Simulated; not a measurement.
# La2Al8Co2, PBE: a self-consistent calculation at fixed positions

Program: an electronic-structure code (development build), plane waves with its own PAW datasets. The cell is disordered. It was generated, and needn't be a real material.

## Input

Lengths are in Å, energies in eV and positions fractional. Keys for the starting density, mixing and convergence are left out.

```yaml
crystal:
  lattice:
    - [6.358163, -0.128015, -0.596217]
    - [0.287507, 5.669289, -0.870733]
    - [-1.479981, 0.473346, 6.235694]
  atoms:
    - { symbol: La, position: [0.80474, 0.725827, 0.463072] }
    - { symbol: La, position: [0.278561, 0.514307, 0.830698] }
    - { symbol: Al, position: [0.797004, 0.352875, 0.746879] }
    - { symbol: Al, position: [0.874784, 0.110852, 0.237135] }
    - { symbol: Al, position: [0.580329, 0.105884, 0.885353] }
    - { symbol: Al, position: [0.174263, 0.273012, 0.169637] }
    - { symbol: Co, position: [0.128187, 0.739341, 0.215467] }
    - { symbol: Co, position: [0.956781, 0.981255, 0.897886] }
    - { symbol: Al, position: [0.553122, 0.324893, 0.248071] }
    - { symbol: Al, position: [0.425056, 0.932453, 0.133733] }
    - { symbol: Al, position: [0.20008, 0.015407, 0.673197] }
    - { symbol: Al, position: [0.735084, 0.686241, 0.98316] }
kpoints:
  mp_grid: { grid: [3, 3, 3], shift: [0.5, 0.0, 0.5] }
magnetization:
  spin_polarized: false
scf:
  occupations: { method: fermi_dirac }
  lower_state_search: "off"
hamiltonian:
  pseudopotentials: { kind: paw }
  xc: pbe
basis:
  ecutwfc: 420
```

## Result

- Free energy: -27049.7086 eV per cell, -2254.1424 eV per atom (its zero depends on the PAW datasets)
- Energy extrapolated to zero smearing: -27049.5691 eV per cell
- Valence electrons: 80
- k-points at the start of the run: 14
- Spin: not polarised

Electrons near each atom are the smooth valence density's integral over a sphere (radii in Å: La 1.40, Al 1.40, Co 1.39). The spheres may overlap, only waves up to 11 Å⁻¹ are summed, and the values aren't ionic charges.

| Atom | Electrons |
|---|---|
| La 1 | 8.45 |
| La 2 | 8.44 |
| Al 3 | 2.26 |
| Al 4 | 2.54 |
| Al 5 | 2.66 |
| Al 6 | 2.42 |
| Co 7 | 16.57 |
| Co 8 | 17.01 |
| Al 9 | 2.53 |
| Al 10 | 2.49 |
| Al 11 | 2.20 |
| Al 12 | 2.38 |

Long-wave Fourier components of the smooth valence density, as the integral over the cell of the density times exp(-iG·r), in electrons:

| h k l | d, Å | Re | Im |
|---|---|---|---|
| 0 0 1 | 6.068 | 17.1 | -2.56 |
| 1 0 0 | 6.048 | 25.2 | -5.01 |
| 0 1 0 | 5.721 | 8.84 | 20.7 |
| 1 0 -1 | 5.191 | 14.9 | -5.27 |
| 0 1 -1 | 4.330 | -3.19 | -5.24 |
| 1 1 0 | 4.193 | 18.2 | 21.4 |
| 1 -1 0 | 4.120 | 8.54 | -5.45 |
| 0 1 1 | 4.013 | 22.3 | 3.44 |
| 1 1 -1 | 4.007 | 13.1 | 7.09 |
| 1 0 1 | 3.730 | 2.49 | -7.86 |
| 1 -1 -1 | 3.700 | 17.5 | -11.2 |
| 1 -1 1 | 3.177 | -8.05 | 20.3 |
| 1 0 -2 | 3.143 | 3.78 | 7.58 |
| 2 0 -1 | 3.135 | 26.8 | -2.74 |

This state isn't known to be the ground state. Spin polarisation was switched off, and a magnetic state may lie much lower.
